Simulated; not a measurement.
# C2AlSeH7, r2SCAN: a self-consistent calculation at fixed positions

Program: an electronic-structure code (development build), plane waves with its own PAW datasets. The system is an isolated atom, molecule or cluster in a periodic box.

## Input

Lengths are in Å, energies in eV and positions fractional. Keys for the starting density, mixing and convergence are left out.

```yaml
crystal:
  lattice:
    - [12.195754, 0.0, 0.0]
    - [0.0, 13.420487, 0.0]
    - [0.0, 0.0, 13.716514]
  atoms:
    - { symbol: C, position: [0.437169866, 0.604281972, 0.542317286], spin: 0.25 }
    - { symbol: Al, position: [0.564742109, 0.540139783, 0.588302198], spin: 0.25 }
    - { symbol: Se, position: [0.622555192, 0.387926142, 0.498084874], spin: 0.25 }
    - { symbol: C, position: [0.547280565, 0.407860743, 0.38078736], spin: 0.25 }
    - { symbol: H, position: [0.377444808, 0.553520362, 0.501818537] }
    - { symbol: H, position: [0.393589419, 0.650526105, 0.58508814] }
    - { symbol: H, position: [0.463736232, 0.662447915, 0.474298825] }
    - { symbol: H, position: [0.61780082, 0.570314809, 0.67462933] }
    - { symbol: H, position: [0.526208782, 0.337552085, 0.344542504] }
    - { symbol: H, position: [0.610070244, 0.443307358, 0.32537067] }
    - { symbol: H, position: [0.483925021, 0.455285697, 0.390411239] }
kpoints:
  mp_grid: { grid: [1, 1, 1], shift: [0.0, 0.0, 0.0] }
magnetization:
  spin_polarized: true
scf:
  occupations: { method: gaussian, width: 0.0185 }
hamiltonian:
  pseudopotentials: { kind: paw }
  xc: r2scan
basis:
  ecutwfc: 500
total_charge: 1
```

## Result

- Free energy: -6626.7781 eV per cell, -602.4344 eV per atom (its zero depends on the PAW datasets)
- Energy extrapolated to zero smearing: -6626.7781 eV per cell
- Valence electrons: 33
- k-points at the start of the run: 1
- Spin: collinear
- Total spin moment of the cell: about 1.0 μB

Electrons near each atom are the smooth valence density's integral over a sphere (radii in Å: C 1.06, Al 1.40, Se 1.40, H 0.66). The spheres may overlap, only waves up to 11 Å⁻¹ are summed, and the values aren't ionic charges. The spin moments are the program's own, from other spheres that don't overlap.

| Atom | Electrons | Spin moment, μB |
|---|---|---|
| C 1 | 4.39 | 0.00 |
| Al 2 | 2.51 | 0.00 |
| Se 3 | 15.03 | 0.23 |
| C 4 | 4.50 | 0.00 |
| H 5 | 0.80 | 0.00 |
| H 6 | 0.97 | 0.00 |
| H 7 | 0.68 | 0.00 |
| H 8 | 0.76 | 0.00 |
| H 9 | 0.85 | 0.01 |
| H 10 | 0.74 | 0.04 |
| H 11 | 0.98 | 0.00 |

Long-wave Fourier components of the smooth valence density, as its integral over the cell times exp(-iG·r), in electrons:

| h k l | d, Å | Re | Im |
|---|---|---|---|
| 0 0 1 | 13.716 | -28.9 | -1.37 |
| 0 1 0 | 13.421 | -25.5 | -8.05 |
| 1 0 0 | 12.196 | -26.0 | 11.0 |
| 0 1 1 | 9.593 | 18.0 | 8.34 |
| 0 1 -1 | 9.593 | 26.3 | 6.38 |
| 1 0 1 | 9.114 | 23.5 | -8.19 |
| 1 0 -1 | 9.114 | 21.6 | -11.3 |
| 1 1 0 | 9.026 | 29.0 | -3.02 |
| 1 -1 0 | 9.026 | 11.2 | -14.1 |
| 1 1 1 | 7.540 | -22.9 | 0.75 |
| 1 1 -1 | 7.540 | -28.8 | 4.41 |
| 1 -1 1 | 7.540 | -13.1 | 11.9 |
| 1 -1 -1 | 7.540 | -4.53 | 12.8 |
| 0 0 2 | 6.858 | 19.8 | 1.37 |

This state isn't known to be the ground state.
